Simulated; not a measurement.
# PbN2K2, r2SCAN: a self-consistent calculation at fixed positions

Program: an electronic-structure code (development build), plane waves with its own PAW datasets. The cell is a known structure type with other elements put in, at an estimated volume. It was generated, and needn't be a real material.

## Input

Lengths are in Å, energies in eV and positions fractional. Keys for the starting density, mixing and convergence are left out.

```yaml
crystal:
  lattice:
    - [0.0, 4.011833, 0.0]
    - [4.011833, 0.0, 0.0]
    - [2.005916, 2.005916, -7.150682]
  atoms:
    - { symbol: Pb, position: [0.0, 0.0, 0.0] }
    - { symbol: "N", position: [0.1399, 0.1399, 0.7202] }
    - { symbol: "N", position: [0.8601, 0.8601, 0.2798] }
    - { symbol: K, position: [0.3302, 0.3302, 0.3396] }
    - { symbol: K, position: [0.6698, 0.6698, 0.6604] }
kpoints:
  mp_grid: { grid: [5, 5, 3], shift: [0.5, 0.5, 0.0] }
magnetization:
  spin_polarized: false
scf:
  occupations: { method: fermi_dirac }
  lower_state_search: "off"
hamiltonian:
  pseudopotentials: { kind: paw }
  xc: r2scan
basis:
  ecutwfc: 500
```

## Result

- Free energy: -15772.9078 eV per cell, -3154.5816 eV per atom (its zero depends on the PAW datasets)
- Energy extrapolated to zero smearing: -15772.9062 eV per cell
- Valence electrons: 42
- k-points at the start of the run: 24
- Spin: not polarised

Electrons near each atom are the smooth valence density's integral over a sphere (radii in Å: Pb 1.40, N 1.02, K 1.40). The spheres may overlap, only waves up to 11 Å⁻¹ are summed, and the values aren't ionic charges.

| Atom | Electrons |
|---|---|
| Pb 1 | 12.35 |
| N 2 | 4.65 |
| N 3 | 4.65 |
| K 4 | 7.89 |
| K 5 | 7.89 |

Long-wave Fourier components of the smooth valence density, as its integral over the cell times exp(-iG·r), in electrons:

| h k l | d, Å | Re | Im |
|---|---|---|---|
| 0 0 1 | 7.151 | 1.92 | 0.00 |
| 0 1 1 | 3.863 | 8.64 | 0.00 |
| 1 0 1 | 3.863 | 8.64 | 0.00 |
| 0 1 0 | 3.863 | 8.64 | 0.00 |
| 1 0 0 | 3.863 | 8.64 | 0.00 |
| 0 0 2 | 3.575 | -4.09 | 0.00 |
| 0 1 2 | 3.070 | 11.8 | 0.00 |
| 0 1 -1 | 3.070 | 11.8 | 0.00 |
| 1 0 2 | 3.070 | 11.8 | 0.00 |
| 1 0 -1 | 3.070 | 11.8 | 0.00 |
| 1 1 1 | 2.837 | 23.1 | 0.00 |
| 1 -1 0 | 2.837 | 23.1 | 0.00 |
| 1 1 0 | 2.637 | 0.58 | 0.00 |
| 1 1 2 | 2.637 | 0.58 | 0.00 |

This state isn't known to be the ground state.
